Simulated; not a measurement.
# Mn2Sb2S4Br2, r2SCAN: a self-consistent calculation at fixed positions

Program: an electronic-structure code (development build), plane waves with its own PAW datasets. The cell matches entry 1528449 of the Crystallography Open Database, at 0.991 times its volume per atom.

## Input

Lengths are in Å, energies in eV and positions fractional. Keys for the starting density, mixing and convergence are left out.

```yaml
crystal:
  lattice:
    - [6.31551119, 1.91967811, 0.0]
    - [6.31551119, -1.91967811, 0.0]
    - [0.16677855, 0.0, -9.5548116]
  atoms:
    - { symbol: Mn, position: [0.0, 0.0, 0.5] }
    - { symbol: Sb, position: [0.291, 0.291, 0.8094] }
    - { symbol: Sb, position: [0.709, 0.709, 0.1906] }
    - { symbol: S, position: [0.924, 0.924, 0.757] }
    - { symbol: S, position: [0.076, 0.076, 0.243] }
    - { symbol: Br, position: [0.366, 0.366, 0.4299] }
    - { symbol: Br, position: [0.634, 0.634, 0.5701] }
    - { symbol: S, position: [0.36, 0.36, 0.04884] }
    - { symbol: S, position: [0.64, 0.64, 0.95116] }
    - { symbol: Mn, position: [0.0, 0.0, 0.0] }
kpoints:
  mp_grid: { grid: [5, 5, 2], shift: [0.0, 0.0, 0.0] }
magnetization:
  spin_polarized: false
scf:
  occupations: { method: gaussian, width: 0.0133 }
  lower_state_search: "off"
hamiltonian:
  pseudopotentials: { kind: paw }
  xc: r2scan
basis:
  ecutwfc: 500
```

## Result

- Free energy: -30016.0029 eV per cell, -3001.6003 eV per atom (its zero depends on the PAW datasets)
- Energy extrapolated to zero smearing: -30016.0002 eV per cell
- Valence electrons: 98
- k-points at the start of the run: 18
- Spin: not polarised

Electrons near each atom are the smooth valence density's integral over a sphere (radii in Å: Mn 1.40, Sb 1.40, S 1.32, Br 1.40). The spheres may overlap, only waves up to 11 Å⁻¹ are summed, and the values aren't ionic charges.

| Atom | Electrons |
|---|---|
| Mn 1 | 14.01 |
| Sb 2 | 12.93 |
| Sb 3 | 12.93 |
| S 4 | 5.31 |
| S 5 | 5.31 |
| Br 6 | 6.08 |
| Br 7 | 6.08 |
| S 8 | 5.32 |
| S 9 | 5.32 |
| Mn 10 | 14.07 |

Long-wave Fourier components of the smooth valence density, as its integral over the cell times exp(-iG·r), in electrons:

| h k l | d, Å | Re | Im |
|---|---|---|---|
| 0 0 1 | 9.555 | 9.57 | 0.00 |
| 1 1 0 | 6.314 | 7.36 | 0.00 |
| 1 1 1 | 5.311 | -19.3 | 0.00 |
| 1 1 -1 | 5.226 | 3.35 | 0.00 |
| 0 0 2 | 4.777 | 13.1 | 0.00 |
| 1 1 2 | 3.842 | 21.2 | 0.00 |
| 1 1 -2 | 3.778 | 40.2 | 0.00 |
| 1 0 0 | 3.673 | 14.4 | 0.00 |
| 0 1 0 | 3.673 | 14.4 | 0.00 |
| 1 0 1 | 3.434 | 9.76 | 0.00 |
| 0 1 1 | 3.434 | 9.76 | 0.00 |
| 1 0 -1 | 3.423 | -11.9 | 0.00 |
| 0 1 -1 | 3.423 | -11.9 | 0.00 |
| 0 0 3 | 3.185 | -15.3 | 0.00 |

This state isn't known to be the ground state.
